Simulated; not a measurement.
# Al2V4O8, r2SCAN: a self-consistent calculation at fixed positions

Program: an electronic-structure code (development build), plane waves with its own PAW datasets. The cell is a slab in vacuum. It was generated, and needn't be a real material.

## Input

Lengths are in Å, energies in eV and positions fractional. Keys for the starting density, mixing and convergence are left out.

```yaml
crystal:
  lattice:
    - [5.797609, 0.0, 0.0]
    - [-2.901689, -5.02368, 0.0]
    - [0.0, 0.0, 13.189901]
  atoms:
    - { symbol: Al, position: [0.716239, 0.269184, 0.28885] }
    - { symbol: Al, position: [0.721968, 0.245084, 0.024563] }
    - { symbol: V, position: [0.75041, 0.798242, 0.151186] }
    - { symbol: V, position: [0.238068, 0.29782, 0.165179] }
    - { symbol: V, position: [0.070746, 0.946805, 0.336738] }
    - { symbol: V, position: [0.228084, 0.778406, 0.161799] }
    - { symbol: O, position: [0.079169, 0.459887, 0.072506] }
    - { symbol: O, position: [0.893487, 0.61179, 0.24225] }
    - { symbol: O, position: [0.42248, 0.637661, 0.243452] }
    - { symbol: O, position: [0.914479, 0.118108, 0.248092] }
    - { symbol: O, position: [0.562531, 0.95533, 0.066569] }
    - { symbol: O, position: [0.38955, 0.085869, 0.247963] }
    - { symbol: O, position: [0.561977, 0.42035, 0.071502] }
    - { symbol: O, position: [0.051118, 0.943917, 0.078838] }
kpoints:
  mp_grid: { grid: [4, 4, 1], shift: [0.0, 0.0, 0.0] }
magnetization:
  spin_polarized: false
scf:
  occupations: { method: fermi_dirac }
  lower_state_search: "off"
hamiltonian:
  pseudopotentials: { kind: paw }
  xc: r2scan
basis:
  ecutwfc: 500
```

## Result

- Free energy: -17302.7745 eV per cell, -1235.9125 eV per atom (its zero depends on the PAW datasets)
- Energy extrapolated to zero smearing: -17302.5522 eV per cell
- Valence electrons: 106
- k-points at the start of the run: 10
- Spin: not polarised

Electrons near each atom are the smooth valence density's integral over a sphere (radii in Å: Al 1.40, V 1.40, O 0.95). The spheres may overlap, only waves up to 11 Å⁻¹ are summed, and the values aren't ionic charges.

| Atom | Electrons |
|---|---|
| Al 1 | 3.33 |
| Al 2 | 3.95 |
| V 3 | 12.97 |
| V 4 | 12.70 |
| V 5 | 12.16 |
| V 6 | 12.94 |
| O 7 | 5.72 |
| O 8 | 5.82 |
| O 9 | 5.69 |
| O 10 | 5.84 |
| O 11 | 5.88 |
| O 12 | 5.90 |
| O 13 | 5.73 |
| O 14 | 5.74 |

Long-wave Fourier components of the smooth valence density, as the integral over the cell of the density times exp(-iG·r), in electrons:

| h k l | d, Å | Re | Im |
|---|---|---|---|
| 0 0 1 | 13.190 | 37.9 | -79.8 |
| 0 0 2 | 6.595 | -28.2 | -40.2 |
| 0 1 0 | 5.024 | 13.0 | 11.7 |
| 1 -1 0 | 5.023 | 14.0 | -4.86 |
| 1 0 0 | 5.020 | 11.0 | -12.3 |
| 0 1 1 | 4.695 | 6.71 | -7.53 |
| 0 1 -1 | 4.695 | -14.2 | 14.1 |
| 1 -1 1 | 4.694 | -3.82 | -7.35 |
| 1 -1 -1 | 4.694 | 4.33 | 18.0 |
| 1 0 1 | 4.692 | -15.7 | -11.5 |
| 1 0 -1 | 4.692 | 7.45 | 8.23 |
| 0 0 3 | 4.397 | -15.1 | -4.15 |
| 0 1 2 | 3.996 | 1.04 | 0.62 |
| 0 1 -2 | 3.996 | -11.9 | -12.3 |

This state isn't known to be the ground state.
